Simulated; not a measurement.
# Eu2Se8K2PSi, PBE: a self-consistent calculation at fixed positions

Program: an electronic-structure code (development build), plane waves with its own PAW datasets. The cell is a crystal's, with a point defect. It was generated, and needn't be a real material.

## Input

Lengths are in Å, energies in eV and positions fractional. Keys for the starting density, mixing and convergence are left out.

```yaml
crystal:
  lattice:
    - [6.86086, 0.030885, -0.214168]
    - [0.031359, 6.991143, 0.087713]
    - [-3.021212, 0.096326, 8.82973]
  atoms:
    - { symbol: Eu, position: [0.728426, 0.252551, 0.545419] }
    - { symbol: Eu, position: [0.26664, 0.748881, 0.459325] }
    - { symbol: Se, position: [0.101327, 0.250719, 0.844189] }
    - { symbol: Se, position: [0.895394, 0.750347, 0.153696] }
    - { symbol: Se, position: [0.132003, 0.247841, 0.449016] }
    - { symbol: Se, position: [0.86992, 0.747064, 0.550839] }
    - { symbol: Se, position: [0.498797, 0.00488, 0.258248] }
    - { symbol: Se, position: [0.513251, 0.495732, 0.743817] }
    - { symbol: Se, position: [0.502644, 0.996672, 0.741259] }
    - { symbol: Se, position: [0.491498, 0.50356, 0.251261] }
    - { symbol: K, position: [0.76446, 0.251471, 0.065826] }
    - { symbol: K, position: [0.217711, 0.750829, 0.928221] }
    - { symbol: P, position: [0.304544, 0.252625, 0.698587] }
    - { symbol: Si, position: [0.69606, 0.752893, 0.300965] }
kpoints:
  mp_grid: { grid: [3, 3, 2], shift: [0.0, 0.5, 0.5] }
magnetization:
  spin_polarized: false
scf:
  occupations: { method: fermi_dirac }
  lower_state_search: "off"
hamiltonian:
  pseudopotentials: { kind: paw }
  xc: pbe
basis:
  ecutwfc: 420
```

## Result

- Free energy: -65753.9297 eV per cell, -4696.7093 eV per atom (its zero depends on the PAW datasets)
- Energy extrapolated to zero smearing: -65753.0218 eV per cell
- Valence electrons: 189
- k-points at the start of the run: 9
- Spin: not polarised

Electrons near each atom are the smooth valence density's integral over a sphere (radii in Å: Eu 1.40, Se 1.40, K 1.40, P 1.39, Si 1.40). The spheres may overlap, only waves up to 11 Å⁻¹ are summed, and the values aren't ionic charges.

| Atom | Electrons |
|---|---|
| Eu 1 | 14.62 |
| Eu 2 | 14.61 |
| Se 3 | 15.06 |
| Se 4 | 15.11 |
| Se 5 | 15.08 |
| Se 6 | 15.13 |
| Se 7 | 15.20 |
| Se 8 | 15.15 |
| Se 9 | 15.15 |
| Se 10 | 15.16 |
| K 11 | 7.81 |
| K 12 | 7.80 |
| P 13 | 5.10 |
| Si 14 | 4.08 |

Long-wave Fourier components of the smooth valence density, as its integral over the cell times exp(-iG·r), in electrons:

| h k l | d, Å | Re | Im |
|---|---|---|---|
| 0 0 1 | 8.729 | -31.6 | 1.54 |
| 0 1 0 | 6.989 | -0.48 | -1.01 |
| 1 0 0 | 6.421 | -18.7 | -0.05 |
| 1 0 -1 | 6.354 | -7.66 | 0.57 |
| 0 1 1 | 5.525 | 21.2 | -0.04 |
| 0 1 -1 | 5.389 | -22.1 | 0.52 |
| 1 1 0 | 4.769 | -2.33 | 1.08 |
| 1 -1 -1 | 4.705 | 9.33 | 0.42 |
| 1 1 -1 | 4.698 | -10.9 | 0.62 |
| 1 -1 0 | 4.689 | 2.11 | -2.40 |
| 1 0 1 | 4.473 | 10.4 | 1.19 |
| 1 0 -2 | 4.405 | 13.0 | -1.63 |
| 0 0 2 | 4.364 | -15.3 | -1.97 |
| 1 1 1 | 3.811 | 9.53 | 0.28 |

This state isn't known to be the ground state.
